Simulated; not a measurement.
# TlMnRh2, PBE with spin-orbit coupling: a self-consistent calculation at fixed positions

Program: an electronic-structure code (development build), plane waves with its own PAW datasets. The cell is a known structure type with other elements put in, then strained and with its atoms displaced. It was generated, and needn't be a real material.

## Input

Lengths are in Å, energies in eV and positions fractional. Keys for the starting density, mixing and convergence are left out.

```yaml
crystal:
  lattice:
    - [-0.001721, 3.173848, 3.171586]
    - [3.169548, -0.002673, 3.172538]
    - [3.165658, 3.17091, 0.001217]
  atoms:
    - { symbol: Tl, position: [0.118422, 0.017518, 0.929981] }
    - { symbol: Mn, position: [0.477285, 0.488607, 0.435183] }
    - { symbol: Rh, position: [0.159254, 0.365372, 0.209997] }
    - { symbol: Rh, position: [0.805312, 0.727523, 0.690707] }
kpoints:
  mp_grid: { grid: [5, 5, 5], shift: [0.0, 0.0, 0.5] }
magnetization:
  noncollinear: true
  spin_orbit: true
scf:
  occupations: { method: gaussian, width: 0.0601 }
hamiltonian:
  pseudopotentials: { kind: paw_fr }
  xc: pbe
basis:
  ecutwfc: 420
```

## Result

- Free energy: -28185.3864 eV per cell, -7046.3466 eV per atom (its zero depends on the PAW datasets)
- Energy extrapolated to zero smearing: -28185.3761 eV per cell
- Valence electrons: 62
- k-points at the start of the run: 63
- Spin: spinor wavefunctions, with every site's spin moment under 0.01 μB

Electrons near each atom are the smooth valence density's integral over a sphere (radii in Å: Tl 1.40, Mn 1.40, Rh 1.40). The spheres may overlap, only waves up to 11 Å⁻¹ are summed, and the values aren't ionic charges.

| Atom | Electrons |
|---|---|
| Tl 1 | 11.79 |
| Mn 2 | 14.56 |
| Rh 3 | 16.44 |
| Rh 4 | 16.36 |

Long-wave Fourier components of the smooth valence density, as its integral over the cell times exp(-iG·r), in electrons:

| h k l | d, Å | Re | Im |
|---|---|---|---|
| 0 1 0 | 3.665 | -13.2 | 1.25 |
| 1 0 0 | 3.663 | 5.56 | -6.03 |
| 1 1 1 | 3.661 | -0.92 | -9.95 |
| 0 0 1 | 3.659 | -4.51 | -1.49 |
| 1 0 1 | 3.174 | -2.70 | -5.05 |
| 1 1 0 | 3.171 | -6.75 | 0.83 |
| 0 1 1 | 3.168 | -3.26 | 6.94 |
| 1 -1 0 | 2.244 | 21.0 | 1.69 |
| 2 1 1 | 2.243 | 21.7 | 4.97 |
| 0 1 -1 | 2.243 | 23.8 | -13.4 |
| 1 2 1 | 2.242 | 24.2 | 0.78 |
| 1 0 -1 | 2.241 | 23.1 | -9.16 |
| 1 1 2 | 2.240 | 23.0 | 14.0 |
| 1 -1 1 | 1.914 | 4.03 | 2.05 |

A later search on this cell and these settings reached a state 324 meV per atom lower, so the state above isn't the ground state.
